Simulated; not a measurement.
# AuIn2, LDA: a self-consistent calculation at fixed positions

Program: an electronic-structure code (development build), plane waves with its own PAW datasets. The cell is a known structure type with other elements put in, then strained and with its atoms displaced. It was generated, and needn't be a real material.

## Input

Lengths are in Å, energies in eV and positions fractional. Keys for the starting density, mixing and convergence are left out.

```yaml
crystal:
  lattice:
    - [-0.012295, 3.203779, 3.13221]
    - [3.12864, 0.037532, 3.082383]
    - [3.266696, 3.292009, -0.100525]
  atoms:
    - { symbol: Au, position: [0.946541, 0.012104, 0.013277] }
    - { symbol: In, position: [0.28496, 0.184999, 0.288185] }
    - { symbol: In, position: [0.803325, 0.616775, 0.752009] }
kpoints:
  mp_grid: { grid: [5, 5, 5], shift: [0.5, 0.5, 0.0] }
magnetization:
  spin_polarized: false
scf:
  occupations: { method: fermi_dirac }
  lower_state_search: "off"
hamiltonian:
  pseudopotentials: { kind: paw }
  xc: lda
basis:
  ecutwfc: 420
```

## Result

- Free energy: -23778.0512 eV per cell, -7926.0171 eV per atom (its zero depends on the PAW datasets)
- Energy extrapolated to zero smearing: -23778.0375 eV per cell
- Valence electrons: 45
- k-points at the start of the run: 63
- Spin: not polarised

Electrons near each atom are the smooth valence density's integral over a sphere (radii in Å: Au 1.40, In 1.40). The spheres may overlap, only waves up to 11 Å⁻¹ are summed, and the values aren't ionic charges.

| Atom | Electrons |
|---|---|
| Au 1 | 18.32 |
| In 2 | 11.66 |
| In 3 | 11.91 |

Long-wave Fourier components of the smooth valence density, as its integral over the cell times exp(-iG·r), in electrons:

| h k l | d, Å | Re | Im |
|---|---|---|---|
| 0 0 1 | 3.817 | 11.9 | -0.90 |
| 1 0 0 | 3.681 | 13.8 | 4.25 |
| 1 1 1 | 3.658 | 18.0 | 3.40 |
| 0 1 0 | 3.603 | 10.4 | -3.24 |
| 1 0 1 | 3.227 | -2.69 | 9.42 |
| 0 1 1 | 3.199 | -1.06 | -9.16 |
| 1 1 0 | 3.155 | -2.82 | -2.14 |
| 1 1 2 | 2.317 | 19.3 | 1.80 |
| 1 0 -1 | 2.301 | 19.0 | 1.83 |
| 0 1 -1 | 2.272 | 16.6 | 7.60 |
| 2 1 1 | 2.240 | 18.0 | 3.47 |
| 1 -1 0 | 2.229 | 14.1 | -4.89 |
| 1 2 1 | 2.196 | 14.4 | 7.85 |
| 1 0 2 | 1.978 | 8.09 | 0.44 |

This state isn't known to be the ground state.
